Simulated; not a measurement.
# Al2W2O8Pd10Sr2, r2SCAN: a self-consistent calculation at fixed positions

Program: an electronic-structure code (development build), plane waves with its own PAW datasets. The cell is a stack of two films. It was generated, and needn't be a real material.

## Input

Lengths are in Å, energies in eV and positions fractional. Keys for the starting density, mixing and convergence are left out.

```yaml
crystal:
  lattice:
    - [4.496711, -0.00144, -0.014502]
    - [0.092939, -5.550099, 0.047115]
    - [-0.048694, -0.132444, 15.281936]
  atoms:
    - { symbol: Al, position: [0.156344, 0.329815, 0.083846] }
    - { symbol: Al, position: [0.167095, 0.062324, 0.240797] }
    - { symbol: W, position: [0.69297, 0.521968, 0.259713] }
    - { symbol: W, position: [0.664703, 0.807329, 0.069917] }
    - { symbol: O, position: [0.372913, 0.980364, 0.121424] }
    - { symbol: O, position: [0.94916, 0.560615, 0.030579] }
    - { symbol: O, position: [0.007502, 0.331771, 0.211135] }
    - { symbol: O, position: [0.342306, 0.750887, 0.300396] }
    - { symbol: O, position: [0.920961, 0.136104, 0.044029] }
    - { symbol: O, position: [0.514349, 0.249654, 0.292201] }
    - { symbol: O, position: [0.503508, 0.553092, 0.132163] }
    - { symbol: O, position: [0.849013, 0.826382, 0.19241] }
    - { symbol: Pd, position: [0.496822, 0.784973, 0.400739] }
    - { symbol: Pd, position: [0.437985, 0.270315, 0.703961] }
    - { symbol: Pd, position: [0.484266, 0.269688, 0.494961] }
    - { symbol: Pd, position: [0.468632, 0.760016, 0.797103] }
    - { symbol: Pd, position: [0.956696, 0.04429, 0.452445] }
    - { symbol: Pd, position: [0.966137, 0.528473, 0.772212] }
    - { symbol: Pd, position: [0.990686, 0.502223, 0.444676] }
    - { symbol: Pd, position: [0.962096, 0.965413, 0.766637] }
    - { symbol: Pd, position: [0.958498, 0.280614, 0.593228] }
    - { symbol: Pd, position: [0.944964, 0.734951, 0.917307] }
    - { symbol: Sr, position: [0.442748, 0.769023, 0.606558] }
    - { symbol: Sr, position: [0.470353, 0.290223, 0.916031] }
kpoints:
  mp_grid: { grid: [4, 3, 2], shift: [0.0, 0.0, 0.5] }
magnetization:
  spin_polarized: false
scf:
  occupations: { method: methfessel_paxton, width: 0.2217 }
  lower_state_search: "off"
hamiltonian:
  pseudopotentials: { kind: paw }
  xc: r2scan
basis:
  ecutwfc: 500
```

## Result

- Free energy: -103392.8403 eV per cell, -4308.0350 eV per atom (its zero depends on the PAW datasets)
- Energy extrapolated to zero smearing: -103392.8323 eV per cell
- Valence electrons: 282
- k-points at the start of the run: 12
- Spin: not polarised

Electrons near each atom are the smooth valence density's integral over a sphere (radii in Å: Al 1.40, W 1.40, O 0.95, Pd 1.40, Sr 1.40). The spheres may overlap, only waves up to 11 Å⁻¹ are summed, and the values aren't ionic charges.

| Atom | Electrons |
|---|---|
| Al 1 | 3.73 |
| Al 2 | 2.90 |
| W 3 | 12.89 |
| W 4 | 13.17 |
| O 5 | 5.82 |
| O 6 | 5.89 |
| O 7 | 5.92 |
| O 8 | 5.88 |
| O 9 | 5.79 |
| O 10 | 5.77 |
| O 11 | 5.83 |
| O 12 | 5.75 |
| Pd 13 | 17.95 |
| Pd 14 | 17.19 |
| Pd 15 | 17.31 |
| Pd 16 | 17.41 |
| Pd 17 | 17.36 |
| Pd 18 | 17.43 |
| Pd 19 | 17.30 |
| Pd 20 | 17.39 |
| Pd 21 | 17.31 |
| Pd 22 | 17.51 |
| Sr 23 | 8.03 |
| Sr 24 | 7.99 |

Long-wave Fourier components of the smooth valence density, as its integral over the cell times exp(-iG·r), in electrons:

| h k l | d, Å | Re | Im |
|---|---|---|---|
| 0 0 1 | 15.280 | -25.8 | 18.8 |
| 0 0 2 | 7.640 | -5.06 | 16.4 |
| 0 1 0 | 5.549 | -13.4 | 12.5 |
| 0 1 1 | 5.245 | 7.75 | 42.3 |
| 0 1 -1 | 5.188 | -4.61 | 35.2 |
| 0 0 3 | 5.093 | -28.9 | -46.3 |
| 0 1 2 | 4.527 | -26.4 | -18.1 |
| 1 0 0 | 4.496 | 9.22 | 23.0 |
| 0 1 -2 | 4.454 | 42.4 | -11.8 |
| 1 0 -1 | 4.321 | -4.12 | -6.47 |
| 1 0 1 | 4.305 | 16.1 | 28.3 |
| 1 0 -2 | 3.886 | 15.1 | 0.17 |
| 1 0 2 | 3.864 | 16.0 | 12.3 |
| 0 0 4 | 3.820 | 31.0 | 8.52 |

This state isn't known to be the ground state.
